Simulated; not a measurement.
# As4Ta5Pd4, PBE: a self-consistent calculation at fixed positions

Program: an electronic-structure code (development build), plane waves with its own PAW datasets. The cell is a known structure type with other elements put in, at an estimated volume. It was generated, and needn't be a real material.

## Input

Lengths are in Å, energies in eV and positions fractional. Keys for the starting density, mixing and convergence are left out.

```yaml
crystal:
  lattice:
    - [0.0, 0.0, 3.820673]
    - [5.269569, -5.269569, 1.910337]
    - [5.269569, 5.269569, -1.910337]
  atoms:
    - { symbol: As, position: [0.24482, 0.82177, 0.31141] }
    - { symbol: As, position: [0.06659, 0.68859, 0.82177] }
    - { symbol: As, position: [0.75518, 0.17823, 0.68859] }
    - { symbol: As, position: [0.93341, 0.31141, 0.17823] }
    - { symbol: Ta, position: [0.38055, 0.92917, 0.69027] }
    - { symbol: Ta, position: [0.30972, 0.30973, 0.92917] }
    - { symbol: Ta, position: [0.61945, 0.07083, 0.30973] }
    - { symbol: Ta, position: [0.69028, 0.69027, 0.07083] }
    - { symbol: Pd, position: [0.11028, 0.29519, 0.51575] }
    - { symbol: Pd, position: [0.40547, 0.48425, 0.29519] }
    - { symbol: Pd, position: [0.88972, 0.70481, 0.48425] }
    - { symbol: Pd, position: [0.59453, 0.51575, 0.70481] }
    - { symbol: Ta, position: [0.0, 0.0, 0.0] }
kpoints:
  mp_grid: { grid: [5, 3, 3], shift: [0.0, 0.0, 0.0] }
magnetization:
  spin_polarized: false
scf:
  occupations: { method: gaussian, width: 0.0381 }
  lower_state_search: "off"
hamiltonian:
  pseudopotentials: { kind: paw }
  xc: pbe
basis:
  ecutwfc: 420
```

## Result

- Free energy: -96982.0341 eV per cell, -7460.1565 eV per atom (its zero depends on the PAW datasets)
- Energy extrapolated to zero smearing: -96982.0324 eV per cell
- Valence electrons: 197
- k-points at the start of the run: 23
- Spin: not polarised

Electrons near each atom are the smooth valence density's integral over a sphere (radii in Å: As 1.40, Ta 1.40, Pd 1.40). The spheres may overlap, only waves up to 11 Å⁻¹ are summed, and the values aren't ionic charges.

| Atom | Electrons |
|---|---|
| As 1 | 14.62 |
| As 2 | 14.62 |
| As 3 | 14.62 |
| As 4 | 14.62 |
| Ta 5 | 11.10 |
| Ta 6 | 11.10 |
| Ta 7 | 11.10 |
| Ta 8 | 11.10 |
| Pd 9 | 17.56 |
| Pd 10 | 17.56 |
| Pd 11 | 17.56 |
| Pd 12 | 17.56 |
| Ta 13 | 11.31 |

Long-wave Fourier components of the smooth valence density, as its integral over the cell times exp(-iG·r), in electrons:

| h k l | d, Å | Re | Im |
|---|---|---|---|
| 0 0 1 | 7.452 | -17.1 | 0.00 |
| 0 1 0 | 7.452 | -17.1 | 0.00 |
| 0 1 -1 | 5.270 | 5.64 | 0.00 |
| 0 1 1 | 5.270 | 5.64 | 0.00 |
| 0 0 2 | 3.726 | -20.0 | 0.00 |
| 0 2 0 | 3.726 | -20.0 | 0.00 |
| 1 0 0 | 3.592 | 10.1 | 0.00 |
| 1 0 -1 | 3.592 | 10.1 | 0.00 |
| 1 1 0 | 3.592 | 10.1 | 0.00 |
| 1 1 -1 | 3.592 | 10.1 | 0.00 |
| 0 1 -2 | 3.333 | 24.4 | 0.00 |
| 0 2 -1 | 3.333 | -10.7 | 0.00 |
| 0 1 2 | 3.333 | -10.7 | 0.00 |
| 0 2 1 | 3.333 | 24.4 | 0.00 |

This state isn't known to be the ground state.
